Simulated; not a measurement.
# Co16V8Ga8, PBE: a self-consistent calculation at fixed positions

Program: an electronic-structure code (development build), plane waves with its own PAW datasets. The cell is a slab in vacuum. It was generated, and needn't be a real material.

## Input

Lengths are in Å, energies in eV and positions fractional. Keys for the starting density, mixing and convergence are left out.

```yaml
crystal:
  lattice:
    - [4.134477, 0.0, 0.0]
    - [-2.1407, 3.551326, 0.0]
    - [0.0, 0.0, 43.52714653]
  atoms:
    - { symbol: Co, position: [0.605046, 0.403127, 0.21905883] }
    - { symbol: Co, position: [0.252667, 0.743061, 0.29660845] }
    - { symbol: Co, position: [0.894713, 0.089151, 0.37476093] }
    - { symbol: Co, position: [0.538163, 0.415609, 0.44982062] }
    - { symbol: Co, position: [0.208785, 0.785709, 0.53014806] }
    - { symbol: Co, position: [0.840566, 0.102347, 0.60629794] }
    - { symbol: Co, position: [0.503962, 0.455269, 0.6884926] }
    - { symbol: Co, position: [0.150021, 0.809725, 0.76634094] }
    - { symbol: Co, position: [0.963525, 0.041013, 0.25880109] }
    - { symbol: Co, position: [0.634477, 0.441547, 0.3346306] }
    - { symbol: Co, position: [0.230284, 0.748744, 0.41591105] }
    - { symbol: Co, position: [0.902863, 0.088476, 0.49059983] }
    - { symbol: Co, position: [0.532066, 0.428793, 0.56913766] }
    - { symbol: Co, position: [0.179764, 0.810098, 0.64906801] }
    - { symbol: Co, position: [0.840254, 0.151264, 0.72607976] }
    - { symbol: Co, position: [0.470318, 0.489954, 0.80471957] }
    - { symbol: V, position: [0.284048, 0.740951, 0.2353512] }
    - { symbol: V, position: [0.929297, 0.075083, 0.31284667] }
    - { symbol: V, position: [0.581847, 0.438062, 0.39439877] }
    - { symbol: V, position: [0.249652, 0.779333, 0.46990338] }
    - { symbol: V, position: [0.899269, 0.160055, 0.55085714] }
    - { symbol: V, position: [0.509636, 0.480094, 0.62985794] }
    - { symbol: V, position: [0.16343, 0.837469, 0.71159234] }
    - { symbol: V, position: [0.825625, 0.159706, 0.78900207] }
    - { symbol: Ga, position: [0.964677, 0.074849, 0.19528043] }
    - { symbol: Ga, position: [0.595666, 0.399518, 0.27652208] }
    - { symbol: Ga, position: [0.218386, 0.707908, 0.35744605] }
    - { symbol: Ga, position: [0.907677, 0.087827, 0.43286854] }
    - { symbol: Ga, position: [0.533156, 0.451219, 0.51073945] }
    - { symbol: Ga, position: [0.198293, 0.834772, 0.58897044] }
    - { symbol: Ga, position: [0.871007, 0.15773, 0.66747939] }
    - { symbol: Ga, position: [0.491105, 0.507059, 0.74488281] }
kpoints:
  mp_grid: { grid: [5, 5, 1], shift: [0.5, 0.5, 0.0] }
magnetization:
  spin_polarized: false
scf:
  occupations: { method: fermi_dirac }
  lower_state_search: "off"
hamiltonian:
  pseudopotentials: { kind: paw }
  xc: pbe
efield:
  axis: 3
  dipole_correction: true
basis:
  ecutwfc: 420
```

## Result

- Free energy: -135583.8427 eV per cell, -4236.9951 eV per atom (its zero depends on the PAW datasets)
- Energy extrapolated to zero smearing: -135583.0948 eV per cell
- Valence electrons: 480
- k-points at the start of the run: 13
- Spin: not polarised

Electrons near each atom are the smooth valence density's integral over a sphere (radii in Å: Co 1.39, V 1.40, Ga 1.40). The spheres may overlap, only waves up to 11 Å⁻¹ are summed, and the values aren't ionic charges.

| Atom | Electrons |
|---|---|
| Co 1 | 16.79 |
| Co 2 | 16.94 |
| Co 3 | 16.92 |
| Co 4 | 17.01 |
| Co 5 | 16.88 |
| Co 6 | 16.91 |
| Co 7 | 16.91 |
| Co 8 | 16.81 |
| Co 9 | 16.91 |
| Co 10 | 16.89 |
| Co 11 | 17.03 |
| Co 12 | 16.88 |
| Co 13 | 16.98 |
| Co 14 | 16.87 |
| Co 15 | 16.96 |
| Co 16 | 16.44 |
| V 17 | 12.22 |
| V 18 | 12.40 |
| V 19 | 12.41 |
| V 20 | 12.40 |
| V 21 | 12.39 |
| V 22 | 12.30 |
| V 23 | 12.43 |
| V 24 | 12.14 |
| Ga 25 | 11.89 |
| Ga 26 | 12.57 |
| Ga 27 | 12.48 |
| Ga 28 | 12.60 |
| Ga 29 | 12.46 |
| Ga 30 | 12.53 |
| Ga 31 | 12.45 |
| Ga 32 | 12.49 |

Long-wave Fourier components of the smooth valence density, as its integral over the cell times exp(-iG·r), in electrons:

| h k l | d, Å | Re | Im |
|---|---|---|---|
| 0 0 1 | 43.527 | -224 | 3.50 |
| 0 0 2 | 21.764 | -85.6 | 5.37 |
| 0 0 3 | 14.509 | 27.3 | -4.29 |
| 0 0 4 | 10.882 | 60.1 | -3.39 |
| 0 0 5 | 8.705 | 19.9 | -2.51 |
| 0 0 6 | 7.255 | -30.6 | 4.71 |
| 0 0 7 | 6.218 | -19.8 | 4.01 |
| 0 0 8 | 5.441 | -9.05 | -1.47 |
| 0 0 9 | 4.836 | 19.3 | -3.10 |
| 0 0 10 | 4.353 | 17.2 | -4.21 |
| 0 0 11 | 3.957 | 0.81 | 1.66 |
| 0 0 12 | 3.627 | -17.3 | 5.26 |
| 1 -1 0 | 3.605 | 24.0 | -3.71 |
| 1 -1 1 | 3.593 | -5.33 | 2.64 |

This state isn't known to be the ground state.
